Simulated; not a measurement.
# Ba3Cr2O8, a composed functional: a self-consistent calculation at fixed positions

Program: an electronic-structure code (development build), plane waves with its own PAW datasets. The cell matches entry 2002216 of the Crystallography Open Database, at 1.021 times its volume per atom.

## Input

Lengths are in Å, energies in eV and positions fractional. Keys for the starting density, mixing and convergence are left out.

```yaml
crystal:
  lattice:
    - [5.796539, 0.0, 0.0]
    - [-2.898269, 5.019952, 0.0]
    - [-2.898269, 1.673314, 7.178294]
  atoms:
    - { symbol: Ba, position: [0.0, 0.0, 0.0] }
    - { symbol: Ba, position: [0.2053, 0.7947, 0.6159] }
    - { symbol: Ba, position: [0.7947, 0.2053, 0.3841] }
    - { symbol: Cr, position: [0.408, 0.592, 0.224] }
    - { symbol: Cr, position: [0.592, 0.408, 0.776] }
    - { symbol: O, position: [0.327, 0.673, 0.981] }
    - { symbol: O, position: [0.673, 0.327, 0.019] }
    - { symbol: O, position: [0.738, 0.262, 0.694] }
    - { symbol: O, position: [0.738, 0.782, 0.694] }
    - { symbol: O, position: [0.218, 0.262, 0.694] }
    - { symbol: O, position: [0.262, 0.738, 0.306] }
    - { symbol: O, position: [0.782, 0.738, 0.306] }
    - { symbol: O, position: [0.262, 0.218, 0.306] }
kpoints:
  mp_grid: { grid: [4, 4, 3], shift: [0.5, 0.5, 0.0] }
magnetization:
  spin_polarized: false
scf:
  occupations: { method: fermi_dirac, width: 0.0256 }
  lower_state_search: "off"
hamiltonian:
  pseudopotentials: { kind: paw }
  xc:
    exchange: { pbe: { weight: 1.0, kappa: 1.207, mu: 0.1278 } }
    correlation: { pbe: { weight: 1.0, beta: 0.0586 } }
total_charge: -1
basis:
  ecutwfc: 420
```

## Result

- Free energy: -28774.2860 eV per cell, -2213.4066 eV per atom (its zero depends on the PAW datasets)
- Energy extrapolated to zero smearing: -28774.2581 eV per cell
- Valence electrons: 107
- k-points at the start of the run: 16
- Spin: not polarised

Electrons near each atom are the smooth valence density's integral over a sphere (radii in Å: Ba 1.40, Cr 1.40, O 0.95). The spheres may overlap, only waves up to 11 Å⁻¹ are summed, and the values aren't ionic charges.

| Atom | Electrons |
|---|---|
| Ba 1 | 7.40 |
| Ba 2 | 7.41 |
| Ba 3 | 7.41 |
| Cr 4 | 14.89 |
| Cr 5 | 14.89 |
| O 6 | 5.62 |
| O 7 | 5.62 |
| O 8 | 5.61 |
| O 9 | 5.61 |
| O 10 | 5.61 |
| O 11 | 5.61 |
| O 12 | 5.61 |
| O 13 | 5.61 |

Long-wave Fourier components of the smooth valence density, as its integral over the cell times exp(-iG·r), in electrons:

| h k l | d, Å | Re | Im |
|---|---|---|---|
| 0 0 1 | 7.178 | -0.31 | 0.00 |
| 0 1 0 | 4.889 | -14.1 | 0.00 |
| 1 0 0 | 4.889 | -14.1 | 0.00 |
| 1 -1 -1 | 4.889 | -14.1 | 0.00 |
| 0 1 1 | 4.550 | 9.01 | 0.00 |
| 1 0 -1 | 4.550 | 9.01 | 0.00 |
| 1 -1 0 | 4.550 | 9.00 | 0.00 |
| 1 0 1 | 3.671 | -18.5 | 0.00 |
| 1 -1 -2 | 3.671 | -18.5 | 0.00 |
| 0 1 -1 | 3.671 | -18.5 | 0.00 |
| 0 0 2 | 3.589 | -26.9 | 0.00 |
| 1 0 -2 | 3.269 | 17.8 | 0.00 |
| 0 1 2 | 3.269 | 17.8 | 0.00 |
| 1 -1 1 | 3.269 | 17.8 | 0.00 |

This state isn't known to be the ground state.
